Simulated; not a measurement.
# LiC3H9, r2SCAN: a self-consistent calculation at fixed positions

Program: an electronic-structure code (development build), plane waves with its own PAW datasets. The system is an isolated atom, molecule or cluster in a periodic box.

## Input

Lengths are in Å, energies in eV and positions fractional. Keys for the starting density, mixing and convergence are left out.

```yaml
crystal:
  lattice:
    - [15.272898, 0.0, 0.0]
    - [0.0, 14.881353, 0.0]
    - [0.0, 0.0, 14.771297]
  atoms:
    - { symbol: Li, position: [0.47976248, 0.523408398, 0.49280758] }
    - { symbol: C, position: [0.411037782, 0.583193801, 0.575617146] }
    - { symbol: H, position: [0.366092999, 0.624274682, 0.543752772] }
    - { symbol: H, position: [0.371558136, 0.53036356, 0.612941666] }
    - { symbol: H, position: [0.447713128, 0.616210436, 0.62147528] }
    - { symbol: C, position: [0.582712684, 0.576201333, 0.45279323] }
    - { symbol: H, position: [0.575323252, 0.618743092, 0.393690411] }
    - { symbol: H, position: [0.612497857, 0.613062827, 0.507992136] }
    - { symbol: H, position: [0.633907001, 0.52197547, 0.430769966] }
    - { symbol: C, position: [0.44382734, 0.414241689, 0.431442187] }
    - { symbol: H, position: [0.403337805, 0.429189092, 0.37852472] }
    - { symbol: H, position: [0.499959141, 0.376063932, 0.419981523] }
    - { symbol: H, position: [0.400678602, 0.375725318, 0.484292903] }
kpoints:
  mp_grid: { grid: [1, 1, 1], shift: [0.0, 0.0, 0.0] }
magnetization:
  spin_polarized: false
scf:
  occupations: { method: gaussian, width: 0.0144 }
  lower_state_search: "off"
hamiltonian:
  pseudopotentials: { kind: paw }
  xc: r2scan
basis:
  ecutwfc: 500
```

## Result

- Free energy: -1098.7453 eV per cell, -84.5189 eV per atom (its zero depends on the PAW datasets)
- Energy extrapolated to zero smearing: -1098.7389 eV per cell
- Valence electrons: 24
- k-points at the start of the run: 1
- Spin: not polarised

Electrons near each atom are the smooth valence density's integral over a sphere (radii in Å: Li 1.40, C 1.06, H 0.66). The spheres may overlap, only waves up to 11 Å⁻¹ are summed, and the values aren't ionic charges.

| Atom | Electrons |
|---|---|
| Li 1 | 3.73 |
| C 2 | 4.44 |
| H 3 | 0.94 |
| H 4 | 0.82 |
| H 5 | 0.98 |
| C 6 | 4.23 |
| H 7 | 0.87 |
| H 8 | 0.88 |
| H 9 | 0.78 |
| C 10 | 4.34 |
| H 11 | 0.96 |
| H 12 | 0.93 |
| H 13 | 0.78 |

Long-wave Fourier components of the smooth valence density, as its integral over the cell times exp(-iG·r), in electrons:

| h k l | d, Å | Re | Im |
|---|---|---|---|
| 1 0 0 | 15.273 | -20.5 | -2.94 |
| 0 1 0 | 14.881 | -20.2 | 3.38 |
| 0 0 1 | 14.771 | -21.3 | -1.76 |
| 1 1 0 | 10.658 | 16.2 | -0.13 |
| 1 -1 0 | 10.658 | 18.3 | 4.89 |
| 1 0 1 | 10.618 | 20.1 | 4.08 |
| 1 0 -1 | 10.618 | 16.3 | 0.60 |
| 0 1 1 | 10.484 | 15.8 | -1.52 |
| 0 1 -1 | 10.484 | 20.2 | -4.48 |
| 1 1 1 | 8.643 | -14.1 | 0.68 |
| 1 1 -1 | 8.643 | -14.6 | 0.05 |
| 1 -1 1 | 8.643 | -19.9 | -7.32 |
| 1 -1 -1 | 8.643 | -12.9 | -0.86 |
| 2 0 0 | 7.636 | 11.7 | 4.84 |

This state isn't known to be the ground state.
